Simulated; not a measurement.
# Cd8K4, PBE with spin-orbit coupling: a self-consistent calculation at fixed positions

Program: an electronic-structure code (development build), plane waves with its own PAW datasets. The cell is a known structure type with other elements put in, at an estimated volume. It was generated, and needn't be a real material.

## Input

Lengths are in Å, energies in eV and positions fractional. Keys for the starting density, mixing and convergence are left out.

```yaml
crystal:
  lattice:
    - [6.314989, 0.0, 0.0]
    - [-3.157494, 5.468941, 0.0]
    - [0.0, 0.0, 10.202594]
  atoms:
    - { symbol: Cd, position: [0.833, 0.666, 0.25] }
    - { symbol: Cd, position: [0.167, 0.833, 0.75] }
    - { symbol: Cd, position: [0.334, 0.167, 0.25] }
    - { symbol: Cd, position: [0.167, 0.334, 0.75] }
    - { symbol: Cd, position: [0.833, 0.167, 0.25] }
    - { symbol: Cd, position: [0.666, 0.833, 0.75] }
    - { symbol: K, position: [0.3333, 0.6667, 0.063] }
    - { symbol: K, position: [0.6666, 0.3333, 0.563] }
    - { symbol: K, position: [0.3333, 0.6667, 0.437] }
    - { symbol: K, position: [0.6667, 0.3334, 0.937] }
    - { symbol: Cd, position: [0.0, 0.0, 0.0] }
    - { symbol: Cd, position: [0.0, 0.0, 0.5] }
kpoints:
  mp_grid: { grid: [4, 4, 2], shift: [0.0, 0.0, 0.0] }
magnetization:
  noncollinear: true
  spin_orbit: true
scf:
  occupations: { method: fermi_dirac }
hamiltonian:
  pseudopotentials: { kind: paw_fr }
  xc: pbe
basis:
  ecutwfc: 420
```

## Result

- Free energy: -72209.7152 eV per cell, -6017.4763 eV per atom (its zero depends on the PAW datasets)
- Energy extrapolated to zero smearing: -72209.6222 eV per cell
- Valence electrons: 196
- k-points at the start of the run: 14
- Spin: spinor wavefunctions, with every site's spin moment under 0.01 μB

Electrons near each atom are the smooth valence density's integral over a sphere (radii in Å: Cd 1.40, K 1.40). The spheres may overlap, only waves up to 11 Å⁻¹ are summed, and the values aren't ionic charges.

| Atom | Electrons |
|---|---|
| Cd 1 | 18.68 |
| Cd 2 | 18.69 |
| Cd 3 | 18.68 |
| Cd 4 | 18.68 |
| Cd 5 | 18.69 |
| Cd 6 | 18.68 |
| K 7 | 7.86 |
| K 8 | 7.86 |
| K 9 | 7.86 |
| K 10 | 7.86 |
| Cd 11 | 18.68 |
| Cd 12 | 18.68 |

Long-wave Fourier components of the smooth valence density, as its integral over the cell times exp(-iG·r), in electrons:

| h k l | d, Å | Re | Im |
|---|---|---|---|
| 0 1 0 | 5.469 | 37.8 | 0.00 |
| 1 0 0 | 5.469 | 37.8 | 0.00 |
| 1 -1 0 | 5.469 | 37.8 | 0.00 |
| 0 0 2 | 5.101 | -49.1 | 0.00 |
| 0 1 1 | 4.820 | -20.3 | 0.00 |
| 0 1 -1 | 4.820 | 20.3 | 0.00 |
| 1 0 1 | 4.820 | 20.3 | 0.00 |
| 1 0 -1 | 4.820 | -20.3 | 0.00 |
| 1 -1 1 | 4.820 | -20.3 | 0.00 |
| 1 -1 -1 | 4.820 | 20.3 | 0.00 |
| 0 1 2 | 3.730 | 7.17 | 0.00 |
| 0 1 -2 | 3.730 | 7.17 | 0.00 |
| 1 0 2 | 3.730 | 7.17 | 0.00 |
| 1 0 -2 | 3.730 | 7.17 | 0.00 |

This state isn't known to be the ground state.
